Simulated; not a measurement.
# CdS4Na2Sn, r2SCAN: a self-consistent calculation at fixed positions

Program: an electronic-structure code (development build), plane waves with its own PAW datasets. The cell is a crystal's, with a point defect. It was generated, and needn't be a real material.

## Input

Lengths are in Å, energies in eV and positions fractional. Keys for the starting density, mixing and convergence are left out.

```yaml
crystal:
  lattice:
    - [4.75328, 4.671491, 0.344448]
    - [4.785774, -4.703505, 0.188978]
    - [4.508112, -0.093194, -4.216486]
  atoms:
    - { symbol: Cd, position: [0.015037, 0.019574, 0.475632] }
    - { symbol: S, position: [0.272956, 0.756971, 0.976387] }
    - { symbol: Na, position: [0.778745, 0.213993, 0.011797] }
    - { symbol: Na, position: [0.53988, 0.481206, 0.488911] }
    - { symbol: S, position: [0.589361, 0.854807, 0.972483] }
    - { symbol: Sn, position: [0.147702, 0.388591, 0.011793] }
    - { symbol: S, position: [0.338178, 0.076205, 0.572221] }
    - { symbol: S, position: [0.894123, 0.679824, 0.476328] }
kpoints:
  mp_grid: { grid: [3, 3, 4], shift: [0.5, 0.0, 0.0] }
magnetization:
  spin_polarized: false
scf:
  occupations: { method: gaussian, width: 0.0127 }
  lower_state_search: "off"
hamiltonian:
  pseudopotentials: { kind: paw }
  xc: r2scan
basis:
  ecutwfc: 500
```

## Result

- Free energy: -20907.3050 eV per cell, -2613.4131 eV per atom (its zero depends on the PAW datasets)
- Energy extrapolated to zero smearing: -20907.3050 eV per cell
- Valence electrons: 76
- k-points at the start of the run: 19
- Spin: not polarised

Electrons near each atom are the smooth valence density's integral over a sphere (radii in Å: Cd 1.40, S 1.32, Na 1.40, Sn 1.40). The spheres may overlap, only waves up to 11 Å⁻¹ are summed, and the values aren't ionic charges.

| Atom | Electrons |
|---|---|
| Cd 1 | 19.00 |
| S 2 | 5.36 |
| Na 3 | 8.26 |
| Na 4 | 8.36 |
| S 5 | 5.29 |
| Sn 6 | 12.44 |
| S 7 | 5.35 |
| S 8 | 5.23 |

Long-wave Fourier components of the smooth valence density, as the integral over the cell of the density times exp(-iG·r), in electrons:

| h k l | d, Å | Re | Im |
|---|---|---|---|
| 1 0 0 | 5.611 | 14.7 | -4.25 |
| 0 1 0 | 5.508 | 7.51 | -7.74 |
| 0 1 1 | 5.219 | -15.9 | -5.32 |
| 1 0 1 | 5.077 | -4.90 | -7.87 |
| 1 1 1 | 4.746 | -18.3 | 1.21 |
| 1 -1 0 | 4.685 | 13.5 | 7.79 |
| 0 0 1 | 4.460 | -5.64 | -1.88 |
| 1 1 0 | 3.452 | 13.5 | -3.68 |
| 0 2 1 | 3.351 | -28.2 | 13.8 |
| 2 0 1 | 3.318 | -31.2 | -10.3 |
| 1 -1 -1 | 3.287 | -30.9 | 25.2 |
| 1 -1 1 | 3.176 | -28.2 | 18.7 |
| 1 1 2 | 3.079 | 14.6 | 3.63 |
| 2 1 1 | 2.941 | -4.65 | 10.2 |

This state isn't known to be the ground state.
